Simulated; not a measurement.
# In3, r2SCAN: a self-consistent calculation at fixed positions

Program: an electronic-structure code (development build), plane waves with its own PAW datasets. The cell is a crystal's, with a point defect. It was generated, and needn't be a real material.

## Input

Lengths are in Å, energies in eV and positions fractional. Keys for the starting density, mixing and convergence are left out.

```yaml
crystal:
  lattice:
    - [4.610898, -0.002381, 0.006148]
    - [-0.002381, 4.620982, -0.001547]
    - [0.006148, -0.001547, 4.618935]
  atoms:
    - { symbol: In, position: [0.034112, 0.467044, 0.457538] }
    - { symbol: In, position: [0.530418, 0.013251, 0.517332] }
    - { symbol: In, position: [0.451517, 0.490261, 0.98956] }
kpoints:
  mp_grid: { grid: [4, 4, 4], shift: [0.0, 0.0, 0.5] }
magnetization:
  spin_polarized: false
scf:
  occupations: { method: gaussian, width: 0.0125 }
  lower_state_search: "off"
hamiltonian:
  pseudopotentials: { kind: paw }
  xc: r2scan
basis:
  ecutwfc: 500
```

## Result

- Free energy: -16834.9477 eV per cell, -5611.6492 eV per atom (its zero depends on the PAW datasets)
- Energy extrapolated to zero smearing: -16834.9476 eV per cell
- Valence electrons: 39
- k-points at the start of the run: 32
- Spin: not polarised

Electrons near each atom are the smooth valence density's integral over a sphere (radii in Å: In 1.40). The spheres may overlap, only waves up to 11 Å⁻¹ are summed, and the values aren't ionic charges.

| Atom | Electrons |
|---|---|
| In 1 | 11.37 |
| In 2 | 11.33 |
| In 3 | 11.35 |

Long-wave Fourier components of the smooth valence density, as its integral over the cell times exp(-iG·r), in electrons:

| h k l | d, Å | Re | Im |
|---|---|---|---|
| 0 1 0 | 4.621 | -9.80 | -3.50 |
| 0 0 1 | 4.619 | -9.58 | -0.89 |
| 1 0 0 | 4.611 | -9.56 | -3.22 |
| 0 1 -1 | 3.268 | -8.05 | -0.65 |
| 1 0 1 | 3.268 | -7.86 | -5.75 |
| 0 1 1 | 3.266 | -8.71 | 4.23 |
| 1 -1 0 | 3.266 | -7.56 | 6.15 |
| 1 1 0 | 3.262 | -8.29 | 5.17 |
| 1 0 -1 | 3.259 | -6.89 | 1.16 |
| 1 -1 1 | 2.670 | 19.7 | -0.43 |
| 1 1 1 | 2.666 | 18.9 | 2.05 |
| 1 -1 -1 | 2.663 | 18.5 | -3.07 |
| 1 1 -1 | 2.663 | 19.5 | -0.91 |
| 0 2 0 | 2.311 | 16.6 | 2.08 |

This state isn't known to be the ground state.
